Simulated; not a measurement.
# Na2Ca4Os2, PBE: a self-consistent calculation at fixed positions

Program: an electronic-structure code (development build), plane waves with its own PAW datasets. The cell is a known structure type with other elements put in, at an estimated volume. It was generated, and needn't be a real material.

## Input

Lengths are in Å, energies in eV and positions fractional. Keys for the starting density, mixing and convergence are left out.

```yaml
crystal:
  lattice:
    - [3.607061, 0.0, 0.0]
    - [1.80353, -10.316683, 0.0]
    - [0.0, 0.0, -5.074599]
  atoms:
    - { symbol: Na, position: [0.03863, 0.92274, 0.75] }
    - { symbol: Na, position: [0.96137, 0.07726, 0.25] }
    - { symbol: Ca, position: [0.21876, 0.56248, 0.75] }
    - { symbol: Ca, position: [0.78124, 0.43752, 0.25] }
    - { symbol: Os, position: [0.80094, 0.39812, 0.75] }
    - { symbol: Os, position: [0.19906, 0.60188, 0.25] }
    - { symbol: Ca, position: [0.37994, 0.24012, 0.75] }
    - { symbol: Ca, position: [0.62006, 0.75988, 0.25] }
kpoints:
  mp_grid: { grid: [5, 2, 4], shift: [0.0, 0.5, 0.5] }
magnetization:
  spin_polarized: false
scf:
  occupations: { method: cold, width: 0.0109 }
  lower_state_search: "off"
hamiltonian:
  pseudopotentials: { kind: paw }
  xc: pbe
basis:
  ecutwfc: 420
```

## Result

- Free energy: -32999.7474 eV per cell, -4124.9684 eV per atom (its zero depends on the PAW datasets)
- Energy extrapolated to zero smearing: -32999.7476 eV per cell
- Valence electrons: 90
- k-points at the start of the run: 10
- Spin: not polarised

Electrons near each atom are the smooth valence density's integral over a sphere (radii in Å: Na 1.40, Ca 1.40, Os 1.40). The spheres may overlap, only waves up to 11 Å⁻¹ are summed, and the values aren't ionic charges.

| Atom | Electrons |
|---|---|
| Na 1 | 8.30 |
| Na 2 | 8.30 |
| Ca 3 | 9.26 |
| Ca 4 | 9.26 |
| Os 5 | 15.30 |
| Os 6 | 15.30 |
| Ca 7 | 9.01 |
| Ca 8 | 9.01 |

Long-wave Fourier components of the smooth valence density, as its integral over the cell times exp(-iG·r), in electrons:

| h k l | d, Å | Re | Im |
|---|---|---|---|
| 0 1 0 | 10.317 | -25.5 | 0.00 |
| 0 2 0 | 5.158 | 12.0 | 0.00 |
| 0 1 1 | 4.553 | 17.2 | 0.00 |
| 0 1 -1 | 4.553 | -17.2 | 0.00 |
| 0 2 1 | 3.618 | -21.8 | 0.00 |
| 0 2 -1 | 3.618 | 21.8 | 0.00 |
| 1 0 0 | 3.553 | 13.7 | 0.00 |
| 1 1 0 | 3.553 | 13.7 | 0.00 |
| 0 3 0 | 3.439 | 1.85 | 0.00 |
| 1 -1 0 | 3.194 | -5.15 | 0.00 |
| 1 2 0 | 3.194 | -5.14 | 0.00 |
| 1 0 1 | 2.911 | 4.71 | 0.00 |
| 1 0 -1 | 2.911 | -4.71 | 0.00 |
| 1 1 1 | 2.911 | -4.71 | 0.00 |

This state isn't known to be the ground state.
